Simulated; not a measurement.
# CuI, r2SCAN: a self-consistent calculation at fixed positions

Program: an electronic-structure code (development build), plane waves with its own PAW datasets. The cell is a known structure type with other elements put in, then strained and with its atoms displaced. It was generated, and needn't be a real material.

## Input

Lengths are in Å, energies in eV and positions fractional. Keys for the starting density, mixing and convergence are left out.

```yaml
crystal:
  lattice:
    - [0.144098, 3.341365, 3.207981]
    - [3.325322, 0.175367, 3.176712]
    - [3.293999, 3.278773, 0.20669]
  atoms:
    - { symbol: Cu, position: [0.015651, 0.919707, 0.077022] }
    - { symbol: I, position: [0.245342, 0.231131, 0.294259] }
kpoints:
  mp_grid: { grid: [5, 5, 5], shift: [0.5, 0.0, 0.5] }
magnetization:
  spin_polarized: false
scf:
  occupations: { method: fermi_dirac }
  lower_state_search: "off"
hamiltonian:
  pseudopotentials: { kind: paw }
  xc: r2scan
basis:
  ecutwfc: 500
```

## Result

- Free energy: -14159.3990 eV per cell, -7079.6995 eV per atom (its zero depends on the PAW datasets)
- Energy extrapolated to zero smearing: -14159.3990 eV per cell
- Valence electrons: 36
- k-points at the start of the run: 63
- Spin: not polarised

Electrons near each atom are the smooth valence density's integral over a sphere (radii in Å: Cu 1.40, I 1.40). The spheres may overlap, only waves up to 11 Å⁻¹ are summed, and the values aren't ionic charges.

| Atom | Electrons |
|---|---|
| Cu 1 | 18.27 |
| I 2 | 15.12 |

Long-wave Fourier components of the smooth valence density, as its integral over the cell times exp(-iG·r), in electrons:

| h k l | d, Å | Re | Im |
|---|---|---|---|
| 1 1 1 | 3.877 | 17.6 | 10.8 |
| 1 0 0 | 3.652 | 16.0 | -13.3 |
| 0 1 0 | 3.602 | 15.1 | -3.93 |
| 0 0 1 | 3.549 | 10.6 | -18.3 |
| 0 1 1 | 3.233 | 4.46 | 2.06 |
| 1 0 1 | 3.214 | 2.19 | -5.64 |
| 1 1 0 | 3.079 | 3.36 | 4.35 |
| 1 1 2 | 2.316 | 17.9 | -9.86 |
| 2 1 1 | 2.311 | 20.2 | -3.00 |
| 1 2 1 | 2.292 | 19.2 | 5.21 |
| 1 -1 0 | 2.244 | 17.7 | -7.79 |
| 1 0 -1 | 2.172 | 18.2 | 6.77 |
| 0 1 -1 | 2.146 | 13.2 | 12.9 |
| 1 2 2 | 2.002 | 9.64 | -6.82 |

This state isn't known to be the ground state.
